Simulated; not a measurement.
# Rb2O4Gd2, PBE +U with spin-orbit coupling: a self-consistent calculation at fixed positions

Program: an electronic-structure code (development build), plane waves with its own PAW datasets. The cell is a known structure type with other elements put in, at an estimated volume. It was generated, and needn't be a real material.

## Input

Lengths are in Å, energies in eV and positions fractional. Keys for the starting density, mixing and convergence are left out.

```yaml
crystal:
  lattice:
    - [1.768617, 1.021109, 6.652625]
    - [-1.768617, 3.063328, 0.0]
    - [1.768617, 5.105547, -6.652625]
  atoms:
    - { symbol: Rb, position: [0.0, 0.0, 0.0] }
    - { symbol: Rb, position: [0.5, 0.0, 0.5] }
    - { symbol: O, position: [0.446, 0.223, 0.777] }
    - { symbol: O, position: [0.946, 0.223, 0.277] }
    - { symbol: O, position: [0.054, 0.777, 0.723] }
    - { symbol: O, position: [0.554, 0.777, 0.223] }
    - { symbol: Gd, position: [0.0, 0.5, 0.5], spin: 7, spin_axis: [0.20636, 0.59572, -0.77623] }
    - { symbol: Gd, position: [0.5, 0.5, 0.0], spin: -7, spin_axis: [0.20636, 0.59572, -0.77623] }
kpoints:
  mp_grid: { grid: [4, 6, 3], shift: [0.5, 0.0, 0.5] }
magnetization:
  noncollinear: true
  spin_orbit: true
scf:
  occupations: { method: fermi_dirac, width: 0.0263 }
hamiltonian:
  pseudopotentials: { kind: paw_fr }
  xc: pbe
  hubbard:
    projectors: all-electron-ortho-atomic
    sites: [{ species: Gd, l: f, u_eff: 2.52 }]
basis:
  ecutwfc: 420
```

## Result

- Free energy: -27500.8837 eV per cell, -3437.6105 eV per atom (its zero depends on the PAW datasets)
- Energy extrapolated to zero smearing: -27500.8837 eV per cell
- Valence electrons: 78
- k-points at the start of the run: 36
- Spin: spinor wavefunctions
- Total spin moment of the cell: about (0.0, 0.0, 0.0) μB

Electrons near each atom are the smooth valence density's integral over a sphere (radii in Å: Rb 1.40, O 0.95, Gd 1.40). The spheres may overlap, only waves up to 11 Å⁻¹ are summed, and the values aren't ionic charges. The spin moments are the program's own, under a smooth weight round each atom that overlaps its neighbours', so an atom can show some of a neighbour's spin and they needn't add up to the total.

| Atom | Electrons | Spin moment (x, y, z), μB |
|---|---|---|
| Rb 1 | 7.50 | 0.00, 0.00, 0.00 |
| Rb 2 | 7.50 | 0.00, 0.00, 0.00 |
| O 3 | 5.66 | -0.01, -0.04, 0.01 |
| O 4 | 5.66 | 0.01, 0.04, -0.01 |
| O 5 | 5.66 | 0.01, 0.04, -0.01 |
| O 6 | 5.66 | -0.01, -0.04, 0.01 |
| Gd 7 | 15.85 | 1.76, 5.94, -2.34 |
| Gd 8 | 15.85 | -1.76, -5.94, 2.34 |

Eigenvalues of the Hubbard occupation matrices (spin and orbital together):

- Gd 7 4f: 0.00 0.01 0.01 0.01 0.02 0.02 0.03 1.00 1.00 1.00 1.00 1.00 1.00 1.00
- Gd 8 4f: 0.00 0.01 0.01 0.01 0.02 0.02 0.03 1.00 1.00 1.00 1.00 1.00 1.00 1.00

Long-wave Fourier components of the smooth valence density, as its integral over the cell times exp(-iG·r), in electrons:

| h k l | d, Å | Re | Im |
|---|---|---|---|
| 1 0 -1 | 6.653 | -27.9 | 0.00 |
| 2 0 -2 | 3.326 | 21.6 | 0.00 |
| 0 1 0 | 3.028 | -9.39 | 0.00 |
| 1 0 1 | 3.028 | -9.39 | 0.00 |
| 0 1 2 | 3.028 | -9.39 | 0.00 |
| 1 -1 -1 | 2.929 | 11.5 | 0.00 |
| 0 0 2 | 2.929 | 11.5 | 0.00 |
| 1 1 1 | 2.929 | 11.5 | 0.00 |
| 2 0 0 | 2.611 | 38.1 | 0.00 |
| 1 1 -1 | 2.611 | 38.1 | 0.00 |
| 1 -1 -3 | 2.611 | 38.1 | 0.00 |
| 2 -1 -2 | 2.430 | 0.38 | 0.00 |
| 1 0 -3 | 2.430 | 0.38 | 0.00 |
| 2 1 0 | 2.430 | 0.38 | 0.00 |

This state isn't known to be the ground state.
